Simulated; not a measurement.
# BeAg, a composed functional: a self-consistent calculation at fixed positions

Program: an electronic-structure code (development build), plane waves with its own PAW datasets. The cell is a known structure type with other elements put in, at an estimated volume. It was generated, and needn't be a real material.

## Input

Lengths are in Å, energies in eV and positions fractional. Keys for the starting density, mixing and convergence are left out.

```yaml
crystal:
  lattice:
    - [2.999787, 0.0, 0.0]
    - [0.0, 2.999787, 0.0]
    - [0.0, 0.0, 2.999787]
  atoms:
    - { symbol: Be, position: [0.5, 0.5, 0.5] }
    - { symbol: Ag, position: [0.0, 0.0, 0.0] }
kpoints:
  mp_grid: { grid: [6, 6, 6], shift: [0.0, 0.0, 0.0] }
magnetization:
  spin_polarized: false
scf:
  occupations: { method: gaussian, width: 0.1344 }
  lower_state_search: "off"
hamiltonian:
  pseudopotentials: { kind: paw }
  xc: { exchange: r2scan, correlation: pbesol }
basis:
  ecutwfc: 500
```

## Result

- Free energy: -7705.6060 eV per cell, -3852.8030 eV per atom (its zero depends on the PAW datasets)
- Energy extrapolated to zero smearing: -7705.6043 eV per cell
- Valence electrons: 21
- k-points at the start of the run: 20
- Spin: not polarised

Electrons near each atom are the smooth valence density's integral over a sphere (radii in Å: Be 1.31, Ag 1.40). The spheres may overlap, only waves up to 11 Å⁻¹ are summed, and the values aren't ionic charges.

| Atom | Electrons |
|---|---|
| Be 1 | 1.69 |
| Ag 2 | 18.23 |

Long-wave Fourier components of the smooth valence density, as its integral over the cell times exp(-iG·r), in electrons:

| h k l | d, Å | Re | Im |
|---|---|---|---|
| 0 0 1 | 3.000 | 12.1 | 0.00 |
| 0 1 0 | 3.000 | 12.1 | 0.00 |
| 1 0 0 | 3.000 | 12.1 | 0.00 |
| 0 1 1 | 2.121 | 9.03 | 0.00 |
| 0 1 -1 | 2.121 | 9.03 | 0.00 |
| 1 0 1 | 2.121 | 9.03 | 0.00 |
| 1 0 -1 | 2.121 | 9.03 | 0.00 |
| 1 1 0 | 2.121 | 9.03 | 0.00 |
| 1 -1 0 | 2.121 | 9.03 | 0.00 |
| 1 1 1 | 1.732 | 6.76 | 0.00 |
| 1 1 -1 | 1.732 | 6.76 | 0.00 |
| 1 -1 1 | 1.732 | 6.76 | 0.00 |
| 1 -1 -1 | 1.732 | 6.76 | 0.00 |
| 0 0 2 | 1.500 | 4.99 | 0.00 |

This state isn't known to be the ground state.
